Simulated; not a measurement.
# LuS2K, r2SCAN: a self-consistent calculation at fixed positions

Program: an electronic-structure code (development build), plane waves with its own PAW datasets. The cell is a known structure type with other elements put in, then strained and with its atoms displaced. It was generated, and needn't be a real material.

## Input

Lengths are in Å, energies in eV and positions fractional. Keys for the starting density, mixing and convergence are left out.

```yaml
crystal:
  lattice:
    - [1.927877, 3.318425, 0.052718]
    - [-1.975573, 3.345963, 0.066942]
    - [-0.011232, -2.089684, 7.290738]
  atoms:
    - { symbol: Lu, position: [0.497075, 0.508218, 0.480781] }
    - { symbol: S, position: [0.211724, 0.261352, 0.684732] }
    - { symbol: S, position: [0.79475, 0.762474, 0.316313] }
    - { symbol: K, position: [0.997211, 0.98383, 0.990838] }
kpoints:
  mp_grid: { grid: [5, 5, 3], shift: [0.0, 0.0, 0.0] }
magnetization:
  spin_polarized: false
scf:
  occupations: { method: fermi_dirac, width: 0.0144 }
  lower_state_search: "off"
hamiltonian:
  pseudopotentials: { kind: paw }
  xc: r2scan
basis:
  ecutwfc: 500
```

## Result

- Free energy: -18105.9318 eV per cell, -4526.4830 eV per atom (its zero depends on the PAW datasets)
- Energy extrapolated to zero smearing: -18105.9318 eV per cell
- Valence electrons: 46
- k-points at the start of the run: 38
- Spin: not polarised

Electrons near each atom are the smooth valence density's integral over a sphere (radii in Å: Lu 1.40, S 1.32, K 1.40). The spheres may overlap, only waves up to 11 Å⁻¹ are summed, and the values aren't ionic charges.

| Atom | Electrons |
|---|---|
| Lu 1 | 23.01 |
| S 2 | 5.46 |
| S 3 | 5.59 |
| K 4 | 7.86 |

Long-wave Fourier components of the smooth valence density, as its integral over the cell times exp(-iG·r), in electrons:

| h k l | d, Å | Re | Im |
|---|---|---|---|
| 0 0 1 | 7.327 | -19.3 | -2.25 |
| 0 0 2 | 3.663 | 19.3 | 5.25 |
| 0 1 0 | 3.361 | -12.7 | 1.52 |
| 1 0 0 | 3.315 | -10.9 | -0.26 |
| 1 1 -1 | 3.275 | -11.4 | 3.00 |
| 1 1 0 | 3.219 | 17.3 | 0.60 |
| 0 1 -1 | 3.216 | 17.4 | -2.43 |
| 1 0 -1 | 3.191 | 17.1 | -1.92 |
| 0 1 1 | 2.916 | 26.5 | 1.57 |
| 1 0 1 | 2.874 | 25.4 | 2.57 |
| 1 1 -2 | 2.804 | 24.6 | -4.80 |
| 1 1 1 | 2.702 | -8.84 | -0.88 |
| 0 1 -2 | 2.653 | -7.69 | 4.33 |
| 1 0 -2 | 2.648 | -8.82 | 3.06 |

This state isn't known to be the ground state.
